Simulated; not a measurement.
# Fe4O8H4, PBE +U: a self-consistent calculation at fixed positions

Program: an electronic-structure code (development build), plane waves with its own PAW datasets. The cell is a known structure type with other elements put in, at an estimated volume. It was generated, and needn't be a real material.

## Input

Lengths are in Å, energies in eV and positions fractional. Keys for the starting density, mixing and convergence are left out.

```yaml
crystal:
  lattice:
    - [9.32390226, 0.0, 0.0]
    - [0.0, 2.83207712, 0.0]
    - [0.0, 0.0, 4.30766392]
  atoms:
    - { symbol: Fe, position: [0.3556, 0.25, 0.55083], spin: 4.0 }
    - { symbol: Fe, position: [0.1444, 0.75, 0.05083], spin: 4.0 }
    - { symbol: Fe, position: [0.8556, 0.25, 0.94917], spin: -4.0 }
    - { symbol: Fe, position: [0.6444, 0.75, 0.44917], spin: -4.0 }
    - { symbol: O, position: [0.1927, 0.25, 0.3001] }
    - { symbol: O, position: [0.3073, 0.75, 0.8001] }
    - { symbol: O, position: [0.6927, 0.25, 0.1999] }
    - { symbol: O, position: [0.8073, 0.75, 0.6999] }
    - { symbol: O, position: [0.4437, 0.75, 0.3056] }
    - { symbol: O, position: [0.0563, 0.25, 0.8056] }
    - { symbol: O, position: [0.9437, 0.75, 0.1944] }
    - { symbol: O, position: [0.5563, 0.25, 0.6944] }
    - { symbol: H, position: [0.423767, 0.75, 0.09535] }
    - { symbol: H, position: [0.076233, 0.25, 0.59535] }
    - { symbol: H, position: [0.923767, 0.75, 0.40465] }
    - { symbol: H, position: [0.576233, 0.25, 0.90465] }
kpoints:
  mp_grid: { grid: [2, 6, 4], shift: [0.5, 0.5, 0.0] }
magnetization:
  spin_polarized: true
scf:
  occupations: { method: gaussian, width: 0.0139 }
hamiltonian:
  pseudopotentials: { kind: paw }
  xc: pbe
  hubbard:
    projectors: all-electron-ortho-atomic
    sites: [{ species: Fe, l: d, u: 2.71, j: 0.57 }]
basis:
  ecutwfc: 420
```

## Result

- Free energy: -22516.6137 eV per cell, -1407.2884 eV per atom (its zero depends on the PAW datasets)
- Energy extrapolated to zero smearing: -22516.6137 eV per cell
- Valence electrons: 116
- k-points at the start of the run: 9
- Spin: collinear
- Total spin moment of the cell: about 0.0 μB

Electrons near each atom are the smooth valence density's integral over a sphere (radii in Å: Fe 1.40, O 0.95, H 0.66). The spheres may overlap, only waves up to 11 Å⁻¹ are summed, and the values aren't ionic charges. The spin moments are the program's own, from other spheres that don't overlap.

| Atom | Electrons | Spin moment, μB |
|---|---|---|
| Fe 1 | 17.17 | 0.85 |
| Fe 2 | 17.17 | 0.85 |
| Fe 3 | 17.17 | -0.85 |
| Fe 4 | 17.17 | -0.85 |
| O 5 | 5.82 | 0.02 |
| O 6 | 5.82 | 0.02 |
| O 7 | 5.82 | -0.02 |
| O 8 | 5.82 | -0.02 |
| O 9 | 6.01 | -0.01 |
| O 10 | 6.01 | -0.01 |
| O 11 | 6.01 | 0.01 |
| O 12 | 6.01 | 0.01 |
| H 13 | 1.20 | 0.00 |
| H 14 | 1.20 | 0.00 |
| H 15 | 1.20 | 0.00 |
| H 16 | 1.20 | 0.00 |

Long-wave Fourier components of the smooth valence density, as its integral over the cell times exp(-iG·r), in electrons:

| h k l | d, Å | Re | Im |
|---|---|---|---|
| 2 0 0 | 4.662 | -11.4 | 0.00 |
| 1 0 1 | 3.910 | 32.3 | 0.00 |
| 1 0 -1 | 3.910 | 32.3 | 0.00 |
| 2 0 1 | 3.164 | -13.4 | 0.00 |
| 2 0 -1 | 3.164 | 13.4 | 0.00 |
| 3 0 1 | 2.520 | -28.5 | 0.00 |
| 3 0 -1 | 2.520 | -28.5 | 0.00 |
| 2 1 0 | 2.421 | 17.0 | 0.00 |
| 2 -1 0 | 2.421 | -17.0 | 0.00 |
| 0 1 1 | 2.366 | 13.0 | 0.00 |
| 0 1 -1 | 2.366 | -13.0 | 0.00 |
| 4 0 0 | 2.331 | -30.4 | 0.00 |
| 1 1 1 | 2.294 | 31.3 | 0.00 |
| 1 1 -1 | 2.294 | 31.3 | 0.00 |

This state isn't known to be the ground state.
